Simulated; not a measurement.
# LaSe, PBE: a self-consistent calculation at fixed positions

Program: an electronic-structure code (development build), plane waves with its own PAW datasets. The cell is a known structure type with other elements put in, at an estimated volume. It was generated, and needn't be a real material.

## Input

Lengths are in Å, energies in eV and positions fractional. Keys for the starting density, mixing and convergence are left out.

```yaml
crystal:
  lattice:
    - [0.0, 3.012041, 3.012041]
    - [3.012041, 0.0, 3.012041]
    - [3.012041, 3.012041, 0.0]
  atoms:
    - { symbol: La, position: [0.0, 0.0, 0.0] }
    - { symbol: Se, position: [0.5, 0.5, 0.5] }
kpoints:
  mp_grid: { grid: [5, 5, 5], shift: [0.0, 0.0, 0.0] }
magnetization:
  spin_polarized: false
scf:
  occupations: { method: fermi_dirac }
  lower_state_search: "off"
hamiltonian:
  pseudopotentials: { kind: paw }
  xc: pbe
basis:
  ecutwfc: 420
```

## Result

- Free energy: -11723.1722 eV per cell, -5861.5861 eV per atom (its zero depends on the PAW datasets)
- Energy extrapolated to zero smearing: -11723.1523 eV per cell
- Valence electrons: 27
- k-points at the start of the run: 10
- Spin: not polarised

Electrons near each atom are the smooth valence density's integral over a sphere (radii in Å: La 1.40, Se 1.40). The spheres may overlap, only waves up to 11 Å⁻¹ are summed, and the values aren't ionic charges.

| Atom | Electrons |
|---|---|
| La 1 | 8.25 |
| Se 2 | 15.21 |

Long-wave Fourier components of the smooth valence density, as its integral over the cell times exp(-iG·r), in electrons:

| h k l | d, Å | Re | Im |
|---|---|---|---|
| 0 0 1 | 3.478 | -6.91 | 0.00 |
| 0 1 0 | 3.478 | -6.91 | 0.00 |
| 1 0 0 | 3.478 | -6.91 | 0.00 |
| 1 1 1 | 3.478 | -6.91 | 0.00 |
| 0 1 1 | 3.012 | 15.0 | 0.00 |
| 1 0 1 | 3.012 | 15.0 | 0.00 |
| 1 1 0 | 3.012 | 15.0 | 0.00 |
| 0 1 -1 | 2.130 | 10.1 | 0.00 |
| 1 0 -1 | 2.130 | 10.1 | 0.00 |
| 1 1 2 | 2.130 | 10.1 | 0.00 |
| 1 2 1 | 2.130 | 10.1 | 0.00 |
| 1 -1 0 | 2.130 | 10.1 | 0.00 |
| 2 1 1 | 2.130 | 10.1 | 0.00 |
| 0 1 2 | 1.816 | -6.05 | 0.00 |

This state isn't known to be the ground state.
